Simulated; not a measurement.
# Ge2Br6Cs2, BLYP: a self-consistent calculation at fixed positions

Program: an electronic-structure code (development build), plane waves with its own PAW datasets. The cell is a known structure type with other elements put in, at an estimated volume. It was generated, and needn't be a real material.

## Input

Lengths are in Å, energies in eV and positions fractional. Keys for the starting density, mixing and convergence are left out.

```yaml
crystal:
  lattice:
    - [8.269182, 0.0, 0.0]
    - [0.0, 7.185327, 0.0]
    - [-1.689189, 0.0, 5.761647]
  atoms:
    - { symbol: Ge, position: [0.1205, 0.25, 0.0738] }
    - { symbol: Ge, position: [0.8795, 0.75, 0.9262] }
    - { symbol: Br, position: [0.1256, 0.25, 0.6761] }
    - { symbol: Br, position: [0.8744, 0.75, 0.3239] }
    - { symbol: Br, position: [0.3233, 0.0062, 0.1878] }
    - { symbol: Br, position: [0.6767, 0.5062, 0.8122] }
    - { symbol: Br, position: [0.6767, 0.9938, 0.8122] }
    - { symbol: Br, position: [0.3233, 0.4938, 0.1878] }
    - { symbol: Cs, position: [0.7057, 0.25, 0.3257] }
    - { symbol: Cs, position: [0.2943, 0.75, 0.6743] }
kpoints:
  mp_grid: { grid: [3, 3, 3], shift: [0.5, 0.0, 0.0] }
magnetization:
  spin_polarized: false
scf:
  occupations: { method: fermi_dirac, width: 0.1485 }
  lower_state_search: "off"
hamiltonian:
  pseudopotentials: { kind: paw }
  xc: blyp
basis:
  ecutwfc: 420
```

## Result

- Free energy: -36768.2853 eV per cell, -3676.8285 eV per atom (its zero depends on the PAW datasets)
- Energy extrapolated to zero smearing: -36768.2853 eV per cell
- Valence electrons: 88
- k-points at the start of the run: 10
- Spin: not polarised

Electrons near each atom are the smooth valence density's integral over a sphere (radii in Å: Ge 1.40, Br 1.40, Cs 1.40). The spheres may overlap, only waves up to 11 Å⁻¹ are summed, and the values aren't ionic charges.

| Atom | Electrons |
|---|---|
| Ge 1 | 12.88 |
| Ge 2 | 12.88 |
| Br 3 | 6.13 |
| Br 4 | 6.13 |
| Br 5 | 6.15 |
| Br 6 | 6.15 |
| Br 7 | 6.15 |
| Br 8 | 6.15 |
| Cs 9 | 6.71 |
| Cs 10 | 6.71 |

Long-wave Fourier components of the smooth valence density, as its integral over the cell times exp(-iG·r), in electrons:

| h k l | d, Å | Re | Im |
|---|---|---|---|
| 1 0 0 | 7.935 | 12.5 | 0.00 |
| 0 0 1 | 5.762 | 19.5 | 0.00 |
| 1 0 -1 | 5.447 | 18.1 | 0.00 |
| 1 1 0 | 5.326 | -13.1 | 0.00 |
| 1 -1 0 | 5.326 | 13.1 | 0.00 |
| 0 1 1 | 4.495 | -11.8 | 0.00 |
| 0 1 -1 | 4.495 | 11.8 | 0.00 |
| 1 1 -1 | 4.341 | -16.9 | 0.00 |
| 1 -1 -1 | 4.341 | 16.9 | 0.00 |
| 1 0 1 | 4.141 | 2.30 | 0.00 |
| 2 0 0 | 3.968 | -16.9 | 0.00 |
| 2 0 -1 | 3.806 | -4.63 | 0.00 |
| 0 2 0 | 3.593 | -21.5 | 0.00 |
| 1 1 1 | 3.588 | -13.9 | 0.00 |

This state isn't known to be the ground state.
